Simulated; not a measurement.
# In8CoCe2, PBE: a self-consistent calculation at fixed positions

Program: an electronic-structure code (development build), plane waves with its own PAW datasets. The cell is disordered. It was generated, and needn't be a real material.

## Input

Lengths are in Å, energies in eV and positions fractional. Keys for the starting density, mixing and convergence are left out.

```yaml
crystal:
  lattice:
    - [6.393449, -0.793407, -0.062212]
    - [0.464359, 7.173614, -0.277708]
    - [-0.58196, -0.724179, 5.995308]
  atoms:
    - { symbol: In, position: [0.692166, 0.408236, 0.416237] }
    - { symbol: In, position: [0.324152, 0.766009, 0.275301] }
    - { symbol: In, position: [0.664525, 0.128743, 0.999109] }
    - { symbol: In, position: [0.052237, 0.396455, 0.982113] }
    - { symbol: Co, position: [0.689419, 0.06377, 0.546021] }
    - { symbol: Ce, position: [0.598507, 0.679484, 0.862471] }
    - { symbol: Ce, position: [0.077442, 0.951472, 0.831174] }
    - { symbol: In, position: [0.123731, 0.544858, 0.548014] }
    - { symbol: In, position: [0.373274, 0.269342, 0.682933] }
    - { symbol: In, position: [0.89634, 0.789884, 0.320365] }
    - { symbol: In, position: [0.019153, 0.173058, 0.322151] }
kpoints:
  mp_grid: { grid: [3, 3, 3], shift: [0.0, 0.0, 0.5] }
magnetization:
  spin_polarized: false
scf:
  occupations: { method: fermi_dirac }
  lower_state_search: "off"
hamiltonian:
  pseudopotentials: { kind: paw }
  xc: pbe
basis:
  ecutwfc: 420
```

## Result

- Free energy: -63058.3517 eV per cell, -5732.5774 eV per atom (its zero depends on the PAW datasets)
- Energy extrapolated to zero smearing: -63058.0251 eV per cell
- Valence electrons: 145
- k-points at the start of the run: 14
- Spin: not polarised

Electrons near each atom are the smooth valence density's integral over a sphere (radii in Å: In 1.40, Co 1.39, Ce 1.40). The spheres may overlap, only waves up to 11 Å⁻¹ are summed, and the values aren't ionic charges.

| Atom | Electrons |
|---|---|
| In 1 | 11.56 |
| In 2 | 11.48 |
| In 3 | 11.55 |
| In 4 | 11.47 |
| Co 5 | 16.39 |
| Ce 6 | 9.33 |
| Ce 7 | 9.38 |
| In 8 | 11.68 |
| In 9 | 11.63 |
| In 10 | 11.64 |
| In 11 | 11.68 |

Long-wave Fourier components of the smooth valence density, as its integral over the cell times exp(-iG·r), in electrons:

| h k l | d, Å | Re | Im |
|---|---|---|---|
| 0 1 0 | 7.078 | 5.96 | -11.9 |
| 1 0 0 | 6.399 | 11.0 | 11.8 |
| 0 0 1 | 5.955 | -18.6 | -2.41 |
| 0 1 -1 | 4.993 | -10.1 | 2.53 |
| 1 -1 0 | 4.933 | -12.4 | 14.2 |
| 1 0 -1 | 4.597 | -4.11 | 7.72 |
| 1 1 0 | 4.580 | 4.72 | 17.6 |
| 0 1 1 | 4.218 | 11.8 | 1.68 |
| 1 0 1 | 4.155 | 5.72 | -18.7 |
| 1 1 -1 | 3.999 | 9.56 | -3.65 |
| 1 -1 1 | 3.876 | 5.80 | 11.5 |
| 1 -1 -1 | 3.726 | 1.82 | -2.84 |
| 0 2 0 | 3.539 | -5.98 | -7.20 |
| 1 1 1 | 3.348 | -18.4 | -28.4 |

This state isn't known to be the ground state.
